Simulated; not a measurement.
# Ni4Si2O8, r2SCAN: a self-consistent calculation at fixed positions

Program: an electronic-structure code (development build), plane waves with its own PAW datasets. The cell is a known structure type with other elements put in, at an estimated volume. It was generated, and needn't be a real material.

## Input

Lengths are in Å, energies in eV and positions fractional. Keys for the starting density, mixing and convergence are left out.

```yaml
crystal:
  lattice:
    - [-2.84474044, 0.0, 4.78308564]
    - [2.84474044, 0.0, 4.78308564]
    - [2.84474044, 5.57175847, 0.0]
  atoms:
    - { symbol: Ni, position: [0.48166, 0.48166, 0.25] }
    - { symbol: Ni, position: [0.76834, 0.76834, 0.25] }
    - { symbol: Ni, position: [0.51834, 0.51834, 0.75] }
    - { symbol: Ni, position: [0.23166, 0.23166, 0.75] }
    - { symbol: Si, position: [0.125, 0.125, 0.25] }
    - { symbol: Si, position: [0.875, 0.875, 0.75] }
    - { symbol: O, position: [0.32268, 0.13702, 0.09838] }
    - { symbol: O, position: [0.13702, 0.32268, 0.40162] }
    - { symbol: O, position: [0.2646, 0.7757, 0.40162] }
    - { symbol: O, position: [0.7757, 0.2646, 0.09838] }
    - { symbol: O, position: [0.67732, 0.86298, 0.90162] }
    - { symbol: O, position: [0.86298, 0.67732, 0.59838] }
    - { symbol: O, position: [0.7354, 0.2243, 0.59838] }
    - { symbol: O, position: [0.2243, 0.7354, 0.90162] }
kpoints:
  mp_grid: { grid: [4, 4, 3], shift: [0.0, 0.0, 0.0] }
magnetization:
  spin_polarized: false
scf:
  occupations: { method: fermi_dirac }
  lower_state_search: "off"
hamiltonian:
  pseudopotentials: { kind: paw }
  xc: r2scan
basis:
  ecutwfc: 500
```

## Result

- Free energy: -29208.2781 eV per cell, -2086.3056 eV per atom (its zero depends on the PAW datasets)
- Energy extrapolated to zero smearing: -29208.0642 eV per cell
- Valence electrons: 128
- k-points at the start of the run: 17
- Spin: not polarised

Electrons near each atom are the smooth valence density's integral over a sphere (radii in Å: Ni 1.38, Si 1.40, O 0.95). The spheres may overlap, only waves up to 11 Å⁻¹ are summed, and the values aren't ionic charges.

| Atom | Electrons |
|---|---|
| Ni 1 | 17.41 |
| Ni 2 | 17.42 |
| Ni 3 | 17.41 |
| Ni 4 | 17.42 |
| Si 5 | 7.32 |
| Si 6 | 7.32 |
| O 7 | 5.82 |
| O 8 | 5.82 |
| O 9 | 5.83 |
| O 10 | 5.83 |
| O 11 | 5.82 |
| O 12 | 5.82 |
| O 13 | 5.83 |
| O 14 | 5.83 |

Long-wave Fourier components of the smooth valence density, as the integral over the cell of the density times exp(-iG·r), in electrons:

| h k l | d, Å | Re | Im |
|---|---|---|---|
| 0 1 0 | 4.478 | -21.5 | 0.00 |
| 0 1 1 | 4.478 | 21.5 | 0.00 |
| 1 0 0 | 4.478 | -21.5 | 0.00 |
| 1 0 -1 | 4.478 | -21.5 | 0.00 |
| 1 1 -1 | 3.629 | -4.56 | 0.00 |
| 1 1 1 | 3.629 | 4.56 | 0.00 |
| 0 1 2 | 2.958 | 7.56 | 0.00 |
| 0 1 -1 | 2.958 | -7.57 | 0.00 |
| 1 0 1 | 2.958 | 7.57 | 0.00 |
| 1 0 -2 | 2.958 | 7.56 | 0.00 |
| 0 0 2 | 2.786 | -42.5 | 0.00 |
| 1 2 0 | 2.699 | -38.0 | 0.00 |
| 1 2 1 | 2.699 | -38.0 | 0.00 |
| 2 1 0 | 2.699 | -38.0 | 0.00 |

This state isn't known to be the ground state. Spin polarisation was switched off, and a magnetic state may lie much lower.
